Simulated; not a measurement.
# TmPd2Si2, PBE: a self-consistent calculation at fixed positions

Program: an electronic-structure code (development build), plane waves with its own PAW datasets. The cell is strained, with displaced atoms. It was generated, and needn't be a real material.

## Input

Lengths are in Å, energies in eV and positions fractional. Keys for the starting density, mixing and convergence are left out.

```yaml
crystal:
  lattice:
    - [-0.015969, 4.150301, -0.021081]
    - [3.971865, -0.015969, 0.051931]
    - [1.915334, 2.092583, -4.907672]
  atoms:
    - { symbol: Tm, position: [0.969853, 0.000703, 0.014657] }
    - { symbol: Pd, position: [0.700753, 0.286161, 0.487971] }
    - { symbol: Pd, position: [0.262825, 0.727112, 0.55444] }
    - { symbol: Si, position: [0.292309, 0.372743, 0.276719] }
    - { symbol: Si, position: [0.609312, 0.594652, 0.746752] }
kpoints:
  mp_grid: { grid: [5, 5, 4], shift: [0.0, 0.0, 0.5] }
magnetization:
  spin_polarized: false
scf:
  occupations: { method: fermi_dirac }
  lower_state_search: "off"
hamiltonian:
  pseudopotentials: { kind: paw }
  xc: pbe
basis:
  ecutwfc: 420
```

## Result

- Free energy: -28131.1304 eV per cell, -5626.2261 eV per atom (its zero depends on the PAW datasets)
- Energy extrapolated to zero smearing: -28130.9259 eV per cell
- Valence electrons: 67
- k-points at the start of the run: 50
- Spin: not polarised

Electrons near each atom are the smooth valence density's integral over a sphere (radii in Å: Tm 1.40, Pd 1.40, Si 1.40). The spheres may overlap, only waves up to 11 Å⁻¹ are summed, and the values aren't ionic charges.

| Atom | Electrons |
|---|---|
| Tm 1 | 20.88 |
| Pd 2 | 17.93 |
| Pd 3 | 17.90 |
| Si 4 | 3.82 |
| Si 5 | 4.33 |

Long-wave Fourier components of the smooth valence density, as its integral over the cell times exp(-iG·r), in electrons:

| h k l | d, Å | Re | Im |
|---|---|---|---|
| 0 0 1 | 4.922 | -10.4 | 2.19 |
| 1 0 1 | 3.838 | 25.7 | 0.83 |
| 1 0 0 | 3.810 | 10.3 | 2.13 |
| 0 1 0 | 3.716 | 9.90 | -0.15 |
| 0 1 1 | 3.650 | 14.8 | -1.64 |
| 1 -1 0 | 2.880 | -3.78 | 0.10 |
| 1 1 1 | 2.858 | -4.85 | 3.44 |
| 1 0 2 | 2.587 | 3.62 | 2.05 |
| 0 1 -1 | 2.562 | 22.8 | 2.11 |
| 1 0 -1 | 2.561 | 14.4 | 4.30 |
| 1 -1 1 | 2.514 | 30.6 | 1.81 |
| 0 1 2 | 2.498 | 19.0 | -4.02 |
| 1 1 0 | 2.484 | 33.0 | 3.86 |
| 0 0 2 | 2.461 | 29.6 | -7.06 |

This state isn't known to be the ground state.
